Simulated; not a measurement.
# As2Ru4, a composed functional: a self-consistent calculation at fixed positions

Program: an electronic-structure code (development build), plane waves with its own PAW datasets. The cell is a known structure type with other elements put in, at an estimated volume. It was generated, and needn't be a real material.

## Input

Lengths are in Å, energies in eV and positions fractional. Keys for the starting density, mixing and convergence are left out.

```yaml
crystal:
  lattice:
    - [4.15301437, 0.0, 0.0]
    - [-2.07650769, 3.59661807, 0.0]
    - [0.0, 0.0, 5.23548728]
  atoms:
    - { symbol: As, position: [0.3333, 0.6667, 0.25] }
    - { symbol: As, position: [0.6666, 0.3333, 0.75] }
    - { symbol: Ru, position: [0.3333, 0.6667, 0.75] }
    - { symbol: Ru, position: [0.6666, 0.3333, 0.25] }
    - { symbol: Ru, position: [0.0, 0.0, 0.0] }
    - { symbol: Ru, position: [0.0, 0.0, 0.5] }
kpoints:
  mp_grid: { grid: [5, 5, 4], shift: [0.0, 0.0, 0.5] }
magnetization:
  spin_polarized: false
scf:
  occupations: { method: fermi_dirac }
  lower_state_search: "off"
hamiltonian:
  pseudopotentials: { kind: paw }
  xc: { exchange: r2scan, correlation: pbesol }
basis:
  ecutwfc: 500
```

## Result

- Free energy: -33332.3766 eV per cell, -5555.3961 eV per atom (its zero depends on the PAW datasets)
- Energy extrapolated to zero smearing: -33332.2847 eV per cell
- Valence electrons: 94
- k-points at the start of the run: 18
- Spin: not polarised

Electrons near each atom are the smooth valence density's integral over a sphere (radii in Å: As 1.40, Ru 1.40). The spheres may overlap, only waves up to 11 Å⁻¹ are summed, and the values aren't ionic charges.

| Atom | Electrons |
|---|---|
| As 1 | 14.79 |
| As 2 | 14.79 |
| Ru 3 | 15.72 |
| Ru 4 | 15.72 |
| Ru 5 | 15.49 |
| Ru 6 | 15.49 |

Long-wave Fourier components of the smooth valence density, as the integral over the cell of the density times exp(-iG·r), in electrons:

| h k l | d, Å | Re | Im |
|---|---|---|---|
| 0 1 0 | 3.597 | 0.06 | 0.00 |
| 1 -1 0 | 3.597 | 0.05 | -0.01 |
| 1 0 0 | 3.597 | 0.05 | -0.01 |
| 0 1 1 | 2.965 | 0.60 | 0.00 |
| 0 1 -1 | 2.965 | -0.60 | 0.00 |
| 1 0 1 | 2.965 | -0.60 | 0.00 |
| 1 0 -1 | 2.965 | 0.60 | 0.00 |
| 1 -1 1 | 2.965 | 0.60 | 0.00 |
| 1 -1 -1 | 2.965 | -0.60 | 0.00 |
| 0 0 2 | 2.618 | -18.3 | 0.00 |
| 0 1 2 | 2.116 | 26.7 | 0.00 |
| 0 1 -2 | 2.116 | 26.7 | 0.00 |
| 1 -1 2 | 2.116 | 26.7 | 0.00 |
| 1 -1 -2 | 2.116 | 26.7 | 0.00 |

This state isn't known to be the ground state.
